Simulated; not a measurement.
# Ru2As4, r2SCAN: a self-consistent calculation at fixed positions

Program: an electronic-structure code (development build), plane waves with its own PAW datasets. The cell is strained, with displaced atoms. It was generated, and needn't be a real material.

## Input

Lengths are in Å, energies in eV and positions fractional. Keys for the starting density, mixing and convergence are left out.

```yaml
crystal:
  lattice:
    - [5.380576, -0.017711, 0.001664]
    - [-0.020176, 6.100379, 0.007291]
    - [0.00091, 0.0035, 2.926981]
  atoms:
    - { symbol: Ru, position: [0.012836, 0.025873, 0.91772] }
    - { symbol: Ru, position: [0.474852, 0.500336, 0.495159] }
    - { symbol: As, position: [0.159033, 0.371599, 0.03045] }
    - { symbol: As, position: [0.815598, 0.627749, 0.036997] }
    - { symbol: As, position: [0.649353, 0.112081, 0.487839] }
    - { symbol: As, position: [0.346583, 0.835731, 0.52572] }
kpoints:
  mp_grid: { grid: [4, 3, 6], shift: [0.5, 0.5, 0.0] }
magnetization:
  spin_polarized: false
scf:
  occupations: { method: fermi_dirac }
  lower_state_search: "off"
hamiltonian:
  pseudopotentials: { kind: paw }
  xc: r2scan
basis:
  ecutwfc: 500
```

## Result

- Free energy: -31240.6970 eV per cell, -5206.7828 eV per atom (its zero depends on the PAW datasets)
- Energy extrapolated to zero smearing: -31240.6895 eV per cell
- Valence electrons: 92
- k-points at the start of the run: 36
- Spin: not polarised

Electrons near each atom are the smooth valence density's integral over a sphere (radii in Å: Ru 1.40, As 1.40). The spheres may overlap, only waves up to 11 Å⁻¹ are summed, and the values aren't ionic charges.

| Atom | Electrons |
|---|---|
| Ru 1 | 15.47 |
| Ru 2 | 15.84 |
| As 3 | 14.66 |
| As 4 | 14.30 |
| As 5 | 14.36 |
| As 6 | 14.64 |

Long-wave Fourier components of the smooth valence density, as its integral over the cell times exp(-iG·r), in electrons:

| h k l | d, Å | Re | Im |
|---|---|---|---|
| 0 1 0 | 6.100 | -1.66 | 0.51 |
| 1 0 0 | 5.380 | -2.70 | -2.44 |
| 1 -1 0 | 4.048 | 7.85 | 7.01 |
| 1 1 0 | 4.022 | 6.60 | -1.85 |
| 0 2 0 | 3.050 | 15.1 | -4.34 |
| 0 0 1 | 2.927 | -1.55 | 1.10 |
| 2 0 0 | 2.690 | 0.51 | -0.44 |
| 1 -2 0 | 2.661 | -29.0 | 3.43 |
| 1 2 0 | 2.646 | 30.6 | 2.19 |
| 0 1 1 | 2.641 | -8.99 | 4.17 |
| 0 1 -1 | 2.636 | -7.49 | -10.5 |
| 1 0 1 | 2.572 | 36.6 | 3.61 |
| 1 0 -1 | 2.571 | 31.6 | -0.80 |
| 2 -1 0 | 2.467 | 26.1 | -1.01 |

This state isn't known to be the ground state.
